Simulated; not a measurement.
# Li3H3Zr2Ga4, a composed functional: a self-consistent calculation at fixed positions

Program: an electronic-structure code (development build), plane waves with its own PAW datasets. The cell is a stack of two films. It was generated, and needn't be a real material.

## Input

Lengths are in Å, energies in eV and positions fractional. Keys for the starting density, mixing and convergence are left out.

```yaml
crystal:
  lattice:
    - [3.454314, 0.007104, 0.001974]
    - [1.721004, -3.014647, 0.066344]
    - [0.009821, -0.37539, 16.776892]
  atoms:
    - { symbol: Li, position: [0.240141, 0.271146, 0.081826] }
    - { symbol: Li, position: [0.639005, 0.410826, 0.182528] }
    - { symbol: Li, position: [0.966844, 0.80595, 0.279875] }
    - { symbol: H, position: [0.56081, 0.587605, 0.028122] }
    - { symbol: H, position: [0.947259, 0.843887, 0.119754] }
    - { symbol: H, position: [0.320015, 0.197268, 0.240845] }
    - { symbol: Zr, position: [0.271503, 0.965715, 0.398892] }
    - { symbol: Zr, position: [0.240437, 0.076302, 0.736861] }
    - { symbol: Ga, position: [0.531016, 0.423707, 0.569994] }
    - { symbol: Ga, position: [0.62066, 0.417248, 0.920453] }
    - { symbol: Ga, position: [0.974931, 0.717143, 0.586078] }
    - { symbol: Ga, position: [0.976598, 0.613283, 0.909787] }
kpoints:
  mp_grid: { grid: [6, 6, 1], shift: [0.5, 0.5, 0.0] }
magnetization:
  spin_polarized: false
scf:
  occupations: { method: fermi_dirac }
  lower_state_search: "off"
hamiltonian:
  pseudopotentials: { kind: paw }
  xc:
    exchange: { pbe: { weight: 1.0, kappa: 0.883, mu: 0.1925 } }
    correlation: { pbe: { weight: 1.0, beta: 0.0474 } }
basis:
  ecutwfc: 420
```

## Result

- Free energy: -24102.3369 eV per cell, -2008.5281 eV per atom (its zero depends on the PAW datasets)
- Energy extrapolated to zero smearing: -24102.2465 eV per cell
- Valence electrons: 88
- k-points at the start of the run: 18
- Spin: not polarised

Electrons near each atom are the smooth valence density's integral over a sphere (radii in Å: Li 1.40, H 0.66, Zr 1.40, Ga 1.40). The spheres may overlap, only waves up to 11 Å⁻¹ are summed, and the values aren't ionic charges.

| Atom | Electrons |
|---|---|
| Li 1 | 2.68 |
| Li 2 | 2.69 |
| Li 3 | 2.90 |
| H 4 | 0.62 |
| H 5 | 0.62 |
| H 6 | 0.62 |
| Zr 7 | 9.84 |
| Zr 8 | 9.78 |
| Ga 9 | 13.77 |
| Ga 10 | 14.02 |
| Ga 11 | 13.80 |
| Ga 12 | 13.97 |

Long-wave Fourier components of the smooth valence density, as its integral over the cell times exp(-iG·r), in electrons:

| h k l | d, Å | Re | Im |
|---|---|---|---|
| 0 0 1 | 16.765 | -5.92 | 21.0 |
| 0 0 2 | 8.382 | 15.1 | 4.94 |
| 0 0 3 | 5.588 | 1.70 | 27.5 |
| 0 0 4 | 4.191 | -17.3 | 3.82 |
| 0 0 5 | 3.353 | -0.05 | 25.1 |
| 0 1 0 | 3.016 | -15.2 | 4.02 |
| 1 0 0 | 3.003 | 2.53 | -0.88 |
| 1 1 0 | 2.992 | 4.84 | 4.51 |
| 0 1 1 | 2.991 | -10.7 | -14.7 |
| 1 0 -1 | 2.967 | 4.35 | 5.66 |
| 1 1 1 | 2.957 | -7.74 | -3.79 |
| 0 1 -1 | 2.946 | -9.15 | 4.52 |
| 1 0 1 | 2.945 | -0.61 | 10.5 |
| 1 1 -1 | 2.934 | -1.09 | -2.05 |

This state isn't known to be the ground state.
